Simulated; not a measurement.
# Ca2C2F10, r2SCAN: a self-consistent calculation at fixed positions

Program: an electronic-structure code (development build), plane waves with its own PAW datasets. The cell is a known structure type with other elements put in, at an estimated volume. It was generated, and needn't be a real material.

## Input

Lengths are in Å, energies in eV and positions fractional. Keys for the starting density, mixing and convergence are left out.

```yaml
crystal:
  lattice:
    - [4.205192, 3.04915, 0.0]
    - [4.205192, -3.04915, 0.0]
    - [3.002783, 0.0, -6.427774]
  atoms:
    - { symbol: Ca, position: [0.5424, 0.4576, 0.75] }
    - { symbol: Ca, position: [0.4576, 0.5424, 0.25] }
    - { symbol: C, position: [0.0, 0.0, 0.0] }
    - { symbol: C, position: [0.0, 0.0, 0.5] }
    - { symbol: F, position: [0.9422, 0.0578, 0.75] }
    - { symbol: F, position: [0.0578, 0.9422, 0.25] }
    - { symbol: F, position: [0.7283, 0.2945, 0.0263] }
    - { symbol: F, position: [0.7055, 0.2717, 0.4737] }
    - { symbol: F, position: [0.2717, 0.7055, 0.9737] }
    - { symbol: F, position: [0.2945, 0.7283, 0.5263] }
    - { symbol: F, position: [0.7611, 0.7967, 0.113] }
    - { symbol: F, position: [0.2033, 0.2389, 0.387] }
    - { symbol: F, position: [0.2389, 0.2033, 0.887] }
    - { symbol: F, position: [0.7967, 0.7611, 0.613] }
kpoints:
  mp_grid: { grid: [4, 4, 3], shift: [0.0, 0.0, 0.5] }
magnetization:
  spin_polarized: false
scf:
  occupations: { method: fermi_dirac }
  lower_state_search: "off"
hamiltonian:
  pseudopotentials: { kind: paw }
  xc: r2scan
basis:
  ecutwfc: 500
```

## Result

- Free energy: -12240.2588 eV per cell, -874.3042 eV per atom (its zero depends on the PAW datasets)
- Energy extrapolated to zero smearing: -12240.2108 eV per cell
- Valence electrons: 98
- k-points at the start of the run: 17
- Spin: not polarised

Electrons near each atom are the smooth valence density's integral over a sphere (radii in Å: Ca 1.40, C 1.06, F 0.96). The spheres may overlap, only waves up to 11 Å⁻¹ are summed, and the values aren't ionic charges.

| Atom | Electrons |
|---|---|
| Ca 1 | 8.71 |
| Ca 2 | 8.71 |
| C 3 | 3.31 |
| C 4 | 3.31 |
| F 5 | 6.68 |
| F 6 | 6.68 |
| F 7 | 6.74 |
| F 8 | 6.74 |
| F 9 | 6.74 |
| F 10 | 6.74 |
| F 11 | 6.72 |
| F 12 | 6.72 |
| F 13 | 6.72 |
| F 14 | 6.72 |

Long-wave Fourier components of the smooth valence density, as its integral over the cell times exp(-iG·r), in electrons:

| h k l | d, Å | Re | Im |
|---|---|---|---|
| 0 1 0 | 4.761 | 2.38 | 0.00 |
| 1 0 0 | 4.761 | 2.38 | 0.00 |
| 1 0 1 | 4.427 | -4.19 | 0.00 |
| 0 1 1 | 4.427 | 4.19 | 0.00 |
| 1 1 0 | 3.810 | 31.1 | 0.00 |
| 0 1 -1 | 3.418 | -3.01 | 0.00 |
| 1 0 -1 | 3.418 | 3.01 | 0.00 |
| 1 1 2 | 3.218 | 5.80 | 0.00 |
| 0 0 2 | 3.214 | 5.69 | 0.00 |
| 0 1 2 | 3.066 | 22.3 | 0.00 |
| 1 0 2 | 3.066 | 22.3 | 0.00 |
| 1 -1 0 | 3.049 | 23.0 | 0.00 |
| 1 -1 1 | 2.755 | 0.08 | 0.00 |
| 1 -1 -1 | 2.755 | -0.08 | 0.00 |

This state isn't known to be the ground state.
